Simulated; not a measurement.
# PrSi2Ni2, PBE: a self-consistent calculation at fixed positions

Program: an electronic-structure code (development build), plane waves with its own PAW datasets. The cell is a crystal's, with a point defect. It was generated, and needn't be a real material.

## Input

Lengths are in Å, energies in eV and positions fractional. Keys for the starting density, mixing and convergence are left out.

```yaml
crystal:
  lattice:
    - [0.059841, 4.079921, 0.04631]
    - [4.299483, 0.059841, 0.103818]
    - [2.054033, 2.013842, -4.809703]
  atoms:
    - { symbol: Pr, position: [0.0084, 0.993204, 0.018525] }
    - { symbol: Si, position: [0.787392, 0.272532, 0.470326] }
    - { symbol: Ni, position: [0.271568, 0.775294, 0.465539] }
    - { symbol: Ni, position: [0.372689, 0.367799, 0.248819] }
    - { symbol: Si, position: [0.617513, 0.633523, 0.729188] }
kpoints:
  mp_grid: { grid: [5, 5, 4], shift: [0.5, 0.0, 0.5] }
magnetization:
  spin_polarized: false
scf:
  occupations: { method: fermi_dirac }
  lower_state_search: "off"
hamiltonian:
  pseudopotentials: { kind: paw }
  xc: pbe
basis:
  ecutwfc: 420
```

## Result

- Free energy: -19887.6649 eV per cell, -3977.5330 eV per atom (its zero depends on the PAW datasets)
- Energy extrapolated to zero smearing: -19887.4301 eV per cell
- Valence electrons: 57
- k-points at the start of the run: 50
- Spin: not polarised

Electrons near each atom are the smooth valence density's integral over a sphere (radii in Å: Pr 1.40, Si 1.40, Ni 1.38). The spheres may overlap, only waves up to 11 Å⁻¹ are summed, and the values aren't ionic charges.

| Atom | Electrons |
|---|---|
| Pr 1 | 10.40 |
| Si 2 | 3.50 |
| Ni 3 | 17.75 |
| Ni 4 | 17.89 |
| Si 5 | 3.45 |

Long-wave Fourier components of the smooth valence density, as its integral over the cell times exp(-iG·r), in electrons:

| h k l | d, Å | Re | Im |
|---|---|---|---|
| 0 0 1 | 4.879 | -9.27 | -18.6 |
| 0 1 0 | 4.004 | -1.71 | 3.65 |
| 0 1 1 | 3.861 | -4.16 | -5.09 |
| 1 0 0 | 3.792 | -6.02 | -23.1 |
| 1 0 1 | 3.734 | -5.91 | 20.8 |
| 1 1 1 | 2.999 | 5.49 | 1.66 |
| 1 -1 0 | 2.917 | 5.24 | -1.03 |
| 0 1 -1 | 2.657 | 10.0 | -18.8 |
| 1 1 0 | 2.614 | 16.4 | 8.00 |
| 1 0 -1 | 2.570 | 17.7 | 3.11 |
| 0 1 2 | 2.534 | 9.58 | 19.6 |
| 1 -1 1 | 2.524 | 16.2 | -9.74 |
| 1 0 2 | 2.516 | 16.4 | -3.70 |
| 1 1 2 | 2.499 | 17.4 | -11.1 |

This state isn't known to be the ground state.
